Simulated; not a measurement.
# NiSbEr, PBE: a self-consistent calculation at fixed positions

Program: an electronic-structure code (development build), plane waves with its own PAW datasets. The cell is a known structure type with other elements put in, at an estimated volume. It was generated, and needn't be a real material.

## Input

Lengths are in Å, energies in eV and positions fractional. Keys for the starting density, mixing and convergence are left out.

```yaml
crystal:
  lattice:
    - [0.0, 3.092963, 3.092963]
    - [3.092963, 0.0, 3.092963]
    - [3.092963, 3.092963, 0.0]
  atoms:
    - { symbol: Ni, position: [0.25, 0.25, 0.25] }
    - { symbol: Sb, position: [0.0, 0.0, 0.0] }
    - { symbol: Er, position: [0.5, 0.5, 0.5] }
kpoints:
  mp_grid: { grid: [5, 5, 5], shift: [0.0, 0.0, 0.0] }
magnetization:
  spin_polarized: false
scf:
  occupations: { method: fermi_dirac }
  lower_state_search: "off"
hamiltonian:
  pseudopotentials: { kind: paw }
  xc: pbe
basis:
  ecutwfc: 420
```

## Result

- Free energy: -24412.2985 eV per cell, -8137.4328 eV per atom (its zero depends on the PAW datasets)
- Energy extrapolated to zero smearing: -24411.9989 eV per cell
- Valence electrons: 55
- k-points at the start of the run: 10
- Spin: not polarised

Electrons near each atom are the smooth valence density's integral over a sphere (radii in Å: Ni 1.38, Sb 1.40, Er 1.40). The spheres may overlap, only waves up to 11 Å⁻¹ are summed, and the values aren't ionic charges.

| Atom | Electrons |
|---|---|
| Ni 1 | 17.91 |
| Sb 2 | 13.30 |
| Er 3 | 20.17 |

Long-wave Fourier components of the smooth valence density, as its integral over the cell times exp(-iG·r), in electrons:

| h k l | d, Å | Re | Im |
|---|---|---|---|
| 0 0 1 | 3.571 | -5.95 | -14.7 |
| 0 1 0 | 3.571 | -5.95 | -14.7 |
| 1 0 0 | 3.571 | -5.95 | -14.7 |
| 1 1 1 | 3.571 | -5.95 | 14.7 |
| 0 1 1 | 3.093 | 10.1 | 0.00 |
| 1 0 1 | 3.093 | 10.1 | 0.00 |
| 1 1 0 | 3.093 | 10.1 | 0.00 |
| 0 1 -1 | 2.187 | 28.9 | 0.00 |
| 1 0 -1 | 2.187 | 28.9 | 0.00 |
| 1 1 2 | 2.187 | 28.9 | 0.00 |
| 1 -1 0 | 2.187 | 28.9 | 0.00 |
| 1 2 1 | 2.187 | 28.9 | 0.00 |
| 2 1 1 | 2.187 | 28.9 | 0.00 |
| 0 1 2 | 1.865 | -4.06 | 9.78 |

This state isn't known to be the ground state.
